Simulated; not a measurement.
# Zn2I4, PBE: a self-consistent calculation at fixed positions

Program: an electronic-structure code (development build), plane waves with its own PAW datasets. The cell is strained, with displaced atoms. It was generated, and needn't be a real material.

## Input

Lengths are in Å, energies in eV and positions fractional. Keys for the starting density, mixing and convergence are left out.

```yaml
crystal:
  lattice:
    - [6.451322, 3.714976, -0.045684]
    - [-2.171151, 3.750847, -0.012076]
    - [2.122104, 1.198452, 7.26692]
  atoms:
    - { symbol: Zn, position: [0.00762, 0.008563, 0.987403] }
    - { symbol: Zn, position: [0.494541, 0.470284, 0.001613] }
    - { symbol: I, position: [0.257191, 0.534819, 0.757319] }
    - { symbol: I, position: [0.755839, 0.003968, 0.756778] }
    - { symbol: I, position: [0.259807, 0.004554, 0.237141] }
    - { symbol: I, position: [0.746923, 0.482855, 0.258484] }
kpoints:
  mp_grid: { grid: [3, 4, 3], shift: [0.5, 0.5, 0.5] }
magnetization:
  spin_polarized: false
scf:
  occupations: { method: fermi_dirac }
  lower_state_search: "off"
hamiltonian:
  pseudopotentials: { kind: paw }
  xc: pbe
basis:
  ecutwfc: 420
```

## Result

- Free energy: -36691.9302 eV per cell, -6115.3217 eV per atom (its zero depends on the PAW datasets)
- Energy extrapolated to zero smearing: -36691.9300 eV per cell
- Valence electrons: 92
- k-points at the start of the run: 18
- Spin: not polarised

Electrons near each atom are the smooth valence density's integral over a sphere (radii in Å: Zn 1.40, I 1.40). The spheres may overlap, only waves up to 11 Å⁻¹ are summed, and the values aren't ionic charges.

| Atom | Electrons |
|---|---|
| Zn 1 | 10.71 |
| Zn 2 | 10.73 |
| I 3 | 15.03 |
| I 4 | 15.01 |
| I 5 | 15.03 |
| I 6 | 15.01 |

Long-wave Fourier components of the smooth valence density, as the integral over the cell of the density times exp(-iG·r), in electrons:

| h k l | d, Å | Re | Im |
|---|---|---|---|
| 0 0 1 | 7.282 | 23.8 | 0.75 |
| 1 0 0 | 7.073 | -1.37 | -0.81 |
| 1 0 1 | 6.117 | 0.00 | -0.88 |
| 1 0 -1 | 4.429 | -0.20 | -4.44 |
| 0 1 0 | 4.334 | 0.52 | -1.64 |
| 1 0 2 | 3.748 | -2.12 | 0.81 |
| 0 1 -1 | 3.733 | 5.56 | -3.12 |
| 0 1 1 | 3.715 | -2.20 | -0.98 |
| 1 -1 0 | 3.696 | 14.9 | -1.47 |
| 1 1 0 | 3.695 | 22.3 | 0.78 |
| 2 0 1 | 3.662 | 16.0 | 0.56 |
| 0 0 2 | 3.641 | -28.3 | 2.70 |
| 1 -1 1 | 3.545 | -27.8 | -0.47 |
| 2 0 0 | 3.536 | -27.8 | 2.62 |

This state isn't known to be the ground state.
